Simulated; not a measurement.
# Ba4Co4S8, PBE: a self-consistent calculation at fixed positions

Program: an electronic-structure code (development build), plane waves with its own PAW datasets. The cell is a slab in vacuum. It was generated, and needn't be a real material.

## Input

Lengths are in Å, energies in eV and positions fractional. Keys for the starting density, mixing and convergence are left out.

```yaml
crystal:
  lattice:
    - [4.613313, 0.0, 0.0]
    - [-0.003923, -9.054111, 0.0]
    - [0.0, 0.0, 20.681502]
  atoms:
    - { symbol: Ba, position: [0.243208, 0.219456, 0.160369] }
    - { symbol: Ba, position: [0.334008, 0.186386, 0.379396] }
    - { symbol: Ba, position: [0.724535, 0.827972, 0.05124] }
    - { symbol: Ba, position: [0.76995, 0.779763, 0.27456] }
    - { symbol: Co, position: [0.178312, 0.616292, 0.175859] }
    - { symbol: Co, position: [0.271295, 0.583756, 0.39405] }
    - { symbol: Co, position: [0.789615, 0.399566, 0.063798] }
    - { symbol: Co, position: [0.742499, 0.400549, 0.279618] }
    - { symbol: S, position: [0.302432, 0.85565, 0.163013] }
    - { symbol: S, position: [0.227616, 0.861035, 0.384621] }
    - { symbol: S, position: [0.764752, 0.136675, 0.061917] }
    - { symbol: S, position: [0.712485, 0.132766, 0.281674] }
    - { symbol: S, position: [0.299606, 0.524379, 0.053949] }
    - { symbol: S, position: [0.239909, 0.465145, 0.280058] }
    - { symbol: S, position: [0.723018, 0.449633, 0.16826] }
    - { symbol: S, position: [0.749753, 0.530578, 0.386169] }
kpoints:
  mp_grid: { grid: [4, 2, 1], shift: [0.5, 0.5, 0.0] }
magnetization:
  spin_polarized: false
scf:
  occupations: { method: fermi_dirac }
  lower_state_search: "off"
hamiltonian:
  pseudopotentials: { kind: paw }
  xc: pbe
basis:
  ecutwfc: 420
```

## Result

- Free energy: -51530.4719 eV per cell, -3220.6545 eV per atom (its zero depends on the PAW datasets)
- Energy extrapolated to zero smearing: -51530.1081 eV per cell
- Valence electrons: 156
- k-points at the start of the run: 4
- Spin: not polarised

Electrons near each atom are the smooth valence density's integral over a sphere (radii in Å: Ba 1.40, Co 1.39, S 1.32). The spheres may overlap, only waves up to 11 Å⁻¹ are summed, and the values aren't ionic charges.

| Atom | Electrons |
|---|---|
| Ba 1 | 7.38 |
| Ba 2 | 7.40 |
| Ba 3 | 7.35 |
| Ba 4 | 7.35 |
| Co 5 | 16.30 |
| Co 6 | 16.28 |
| Co 7 | 16.35 |
| Co 8 | 16.58 |
| S 9 | 5.32 |
| S 10 | 5.19 |
| S 11 | 5.30 |
| S 12 | 5.32 |
| S 13 | 5.14 |
| S 14 | 5.29 |
| S 15 | 5.34 |
| S 16 | 5.27 |

Long-wave Fourier components of the smooth valence density, as its integral over the cell times exp(-iG·r), in electrons:

| h k l | d, Å | Re | Im |
|---|---|---|---|
| 0 0 1 | 20.681 | 18.4 | -110 |
| 0 0 2 | 10.341 | -20.7 | -6.80 |
| 0 1 0 | 9.054 | -49.2 | -1.12 |
| 0 1 1 | 8.294 | -3.79 | 29.1 |
| 0 1 -1 | 8.294 | -2.18 | -42.4 |
| 0 0 3 | 6.894 | 16.2 | -28.9 |
| 0 1 2 | 6.812 | 4.88 | 1.32 |
| 0 1 -2 | 6.812 | 12.0 | 0.23 |
| 0 1 3 | 5.485 | -0.40 | -1.33 |
| 0 1 -3 | 5.485 | -6.71 | -17.7 |
| 0 0 4 | 5.170 | -17.0 | -13.8 |
| 1 0 0 | 4.613 | 1.19 | 2.05 |
| 0 2 0 | 4.527 | 12.0 | 2.39 |
| 1 0 1 | 4.503 | 5.56 | 19.5 |

This state isn't known to be the ground state.
